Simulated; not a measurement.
# LiSiC4N4, Hartree-Fock: a self-consistent calculation at fixed positions

Program: an electronic-structure code (development build), plane waves with its own PAW datasets. The cell is a known structure type with other elements put in, at an estimated volume. It was generated, and needn't be a real material.

## Input

Lengths are in Å, energies in eV and positions fractional. Keys for the starting density, mixing and convergence are left out.

```yaml
crystal:
  lattice:
    - [5.710279, 0.0, 0.0]
    - [0.0, 5.710279, 0.0]
    - [0.0, 0.0, 5.710279]
  atoms:
    - { symbol: Li, position: [0.5, 0.5, 0.5] }
    - { symbol: Si, position: [0.0, 0.0, 0.0] }
    - { symbol: C, position: [0.83314, 0.16686, 0.16686] }
    - { symbol: C, position: [0.16686, 0.16686, 0.83314] }
    - { symbol: C, position: [0.16686, 0.83314, 0.16686] }
    - { symbol: C, position: [0.83314, 0.83314, 0.83314] }
    - { symbol: "N", position: [0.7129, 0.2871, 0.2871] }
    - { symbol: "N", position: [0.2871, 0.2871, 0.7129] }
    - { symbol: "N", position: [0.2871, 0.7129, 0.2871] }
    - { symbol: "N", position: [0.7129, 0.7129, 0.7129] }
kpoints:
  mp_grid: { grid: [2, 2, 2], shift: [0, 0, 0] }
magnetization:
  spin_polarized: false
scf:
  occupations: { method: cold, width: 0.0111 }
hamiltonian:
  pseudopotentials: { kind: paw }
  xc: hf
basis:
  ecutwfc: 420
```

## Result

The hybrid ran on the mesh above. Its free energy and density were then corrected to a 3×3×3 mesh, by adding the change that a PBE run showed between the two meshes.

- Free energy: -3312.1323 eV per cell, -331.2132 eV per atom (its zero depends on the PAW datasets)
- Valence electrons: 43
- k-points at the start of the run: 4
- Spin: not polarised

Electrons near each atom are the smooth valence density's integral over a sphere (radii in Å: Li 1.40, Si 1.40, C 1.06, N 1.02). The spheres may overlap, only waves up to 11 Å⁻¹ are summed, and the values aren't ionic charges.

| Atom | Electrons |
|---|---|
| Li 1 | 2.97 |
| Si 2 | 6.09 |
| C 3 | 4.79 |
| C 4 | 4.79 |
| C 5 | 4.79 |
| C 6 | 4.79 |
| N 7 | 5.19 |
| N 8 | 5.19 |
| N 9 | 5.19 |
| N 10 | 5.19 |

Long-wave Fourier components of the smooth valence density, as its integral over the cell times exp(-iG·r), in electrons:

| h k l | d, Å | Re | Im |
|---|---|---|---|
| 0 0 1 | 5.710 | 2.68 | 0.00 |
| 0 1 0 | 5.710 | 2.68 | 0.00 |
| 1 0 0 | 5.710 | 2.68 | 0.00 |
| 0 1 1 | 4.038 | 7.67 | 0.00 |
| 0 1 -1 | 4.038 | 7.67 | 0.00 |
| 1 0 1 | 4.038 | 7.67 | 0.00 |
| 1 0 -1 | 4.038 | 7.67 | 0.00 |
| 1 1 0 | 4.038 | 7.67 | 0.00 |
| 1 -1 0 | 4.038 | 7.67 | 0.00 |
| 1 1 1 | 3.297 | 0.49 | -19.7 |
| 1 1 -1 | 3.297 | 0.49 | 19.7 |
| 1 -1 1 | 3.297 | 0.49 | 19.7 |
| 1 -1 -1 | 3.297 | 0.49 | -19.7 |
| 0 0 2 | 2.855 | -12.8 | 0.00 |

This state isn't known to be the ground state.
